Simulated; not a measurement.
# Al2O4H2, PBE: a self-consistent calculation at fixed positions

Program: an electronic-structure code (development build), plane waves with its own PAW datasets. The cell matches entry 2211226 of the Crystallography Open Database, at 0.976 times its volume per atom.

## Input

Lengths are in Å, energies in eV and positions fractional. Keys for the starting density, mixing and convergence are left out.

```yaml
crystal:
  lattice:
    - [4.67450396, 0.0, 0.0]
    - [0.0, 4.18779137, 0.0]
    - [0.0, 0.0, 2.80849134]
  atoms:
    - { symbol: Al, position: [0.0, 0.27452, 0.0] }
    - { symbol: Al, position: [0.5, 0.72548, 0.5] }
    - { symbol: O, position: [0.342, 0.4985, 0.0] }
    - { symbol: O, position: [0.842, 0.5015, 0.5] }
    - { symbol: O, position: [0.64559, 0.99916, 0.0] }
    - { symbol: O, position: [0.14559, 0.00084, 0.5] }
    - { symbol: H, position: [0.547, 0.157, 0.0] }
    - { symbol: H, position: [0.047, 0.843, 0.5] }
kpoints:
  mp_grid: { grid: [4, 4, 6], shift: [0.5, 0.5, 0.5] }
magnetization:
  spin_polarized: false
scf:
  occupations: { method: fermi_dirac }
  lower_state_search: "off"
hamiltonian:
  pseudopotentials: { kind: paw }
  xc: pbe
basis:
  ecutwfc: 420
```

## Result

- Free energy: -3381.9306 eV per cell, -422.7413 eV per atom (its zero depends on the PAW datasets)
- Energy extrapolated to zero smearing: -3381.9306 eV per cell
- Valence electrons: 32
- k-points at the start of the run: 12
- Spin: not polarised

Electrons near each atom are the smooth valence density's integral over a sphere (radii in Å: Al 1.40, O 0.95, H 0.66). The spheres may overlap, only waves up to 11 Å⁻¹ are summed, and the values aren't ionic charges.

| Atom | Electrons |
|---|---|
| Al 1 | 3.94 |
| Al 2 | 3.94 |
| O 3 | 5.92 |
| O 4 | 5.92 |
| O 5 | 6.17 |
| O 6 | 6.17 |
| H 7 | 1.63 |
| H 8 | 1.63 |

Long-wave Fourier components of the smooth valence density, as its integral over the cell times exp(-iG·r), in electrons:

| h k l | d, Å | Re | Im |
|---|---|---|---|
| 0 1 0 | 4.188 | 0.18 | 0.00 |
| 1 1 0 | 3.119 | 0.20 | -0.17 |
| 1 -1 0 | 3.119 | -0.20 | 0.17 |
| 1 0 1 | 2.407 | -9.54 | -0.15 |
| 1 0 -1 | 2.407 | -9.54 | -0.15 |
| 2 0 0 | 2.337 | -4.06 | -0.88 |
| 0 1 1 | 2.333 | 0.00 | -0.85 |
| 0 1 -1 | 2.333 | 0.00 | -0.85 |
| 0 2 0 | 2.094 | 13.0 | 0.00 |
| 1 1 1 | 2.087 | -0.88 | 10.8 |
| 1 1 -1 | 2.087 | -0.88 | 10.8 |
| 1 -1 1 | 2.087 | -0.88 | 10.8 |
| 1 -1 -1 | 2.087 | -0.88 | 10.8 |
| 2 1 0 | 2.041 | 1.26 | -12.3 |

This state isn't known to be the ground state.
